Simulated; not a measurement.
# O8Hg2S2, r2SCAN: a self-consistent calculation at fixed positions

Program: an electronic-structure code (development build), plane waves with its own PAW datasets. The cell is a known structure type with other elements put in, at an estimated volume. It was generated, and needn't be a real material.

## Input

Lengths are in Å, energies in eV and positions fractional. Keys for the starting density, mixing and convergence are left out.

```yaml
crystal:
  lattice:
    - [6.655304, 0.0, 0.0]
    - [0.0, 4.875277, 0.0]
    - [0.0, 0.0, 4.932821]
  atoms:
    - { symbol: O, position: [0.0, 0.667, 0.4164] }
    - { symbol: O, position: [0.5, 0.333, 0.9164] }
    - { symbol: Hg, position: [0.0, 0.85409, 0.0] }
    - { symbol: Hg, position: [0.5, 0.14591, 0.5] }
    - { symbol: O, position: [0.0, 0.2996, 0.8072] }
    - { symbol: O, position: [0.5, 0.7004, 0.3072] }
    - { symbol: S, position: [0.0, 0.34047, 0.4806] }
    - { symbol: S, position: [0.5, 0.65953, 0.9806] }
    - { symbol: O, position: [0.6924, 0.8096, 0.8338] }
    - { symbol: O, position: [0.8076, 0.1904, 0.3338] }
    - { symbol: O, position: [0.3076, 0.8096, 0.8338] }
    - { symbol: O, position: [0.1924, 0.1904, 0.3338] }
kpoints:
  mp_grid: { grid: [3, 4, 4], shift: [0.0, 0.5, 0.5] }
magnetization:
  spin_polarized: false
scf:
  occupations: { method: gaussian, width: 0.2604 }
  lower_state_search: "off"
hamiltonian:
  pseudopotentials: { kind: paw }
  xc: r2scan
basis:
  ecutwfc: 500
```

## Result

- Free energy: -34005.3391 eV per cell, -2833.7783 eV per atom (its zero depends on the PAW datasets)
- Energy extrapolated to zero smearing: -34005.3391 eV per cell
- Valence electrons: 100
- k-points at the start of the run: 8
- Spin: not polarised

Electrons near each atom are the smooth valence density's integral over a sphere (radii in Å: O 0.95, Hg 1.40, S 1.32). The spheres may overlap, only waves up to 11 Å⁻¹ are summed, and the values aren't ionic charges.

| Atom | Electrons |
|---|---|
| O 1 | 5.72 |
| O 2 | 5.72 |
| Hg 3 | 18.40 |
| Hg 4 | 18.40 |
| O 5 | 5.70 |
| O 6 | 5.70 |
| S 7 | 7.53 |
| S 8 | 7.53 |
| O 9 | 5.72 |
| O 10 | 5.72 |
| O 11 | 5.72 |
| O 12 | 5.72 |

Long-wave Fourier components of the smooth valence density, as its integral over the cell times exp(-iG·r), in electrons:

| h k l | d, Å | Re | Im |
|---|---|---|---|
| 0 1 0 | 4.875 | 14.8 | 0.00 |
| 1 0 1 | 3.963 | 14.5 | -2.58 |
| 1 0 -1 | 3.963 | 14.5 | 2.58 |
| 1 1 0 | 3.933 | 0.00 | 10.6 |
| 1 -1 0 | 3.933 | 0.00 | -10.6 |
| 0 1 1 | 3.467 | -3.25 | 25.0 |
| 0 1 -1 | 3.467 | 3.25 | 25.0 |
| 2 0 0 | 3.328 | 36.6 | 0.00 |
| 1 1 1 | 3.075 | 19.6 | -2.10 |
| 1 1 -1 | 3.075 | 19.6 | 2.10 |
| 1 -1 1 | 3.075 | 19.6 | -2.10 |
| 1 -1 -1 | 3.075 | 19.6 | 2.10 |
| 2 1 0 | 2.748 | 0.85 | 0.00 |
| 2 -1 0 | 2.748 | 0.85 | 0.00 |

This state isn't known to be the ground state.
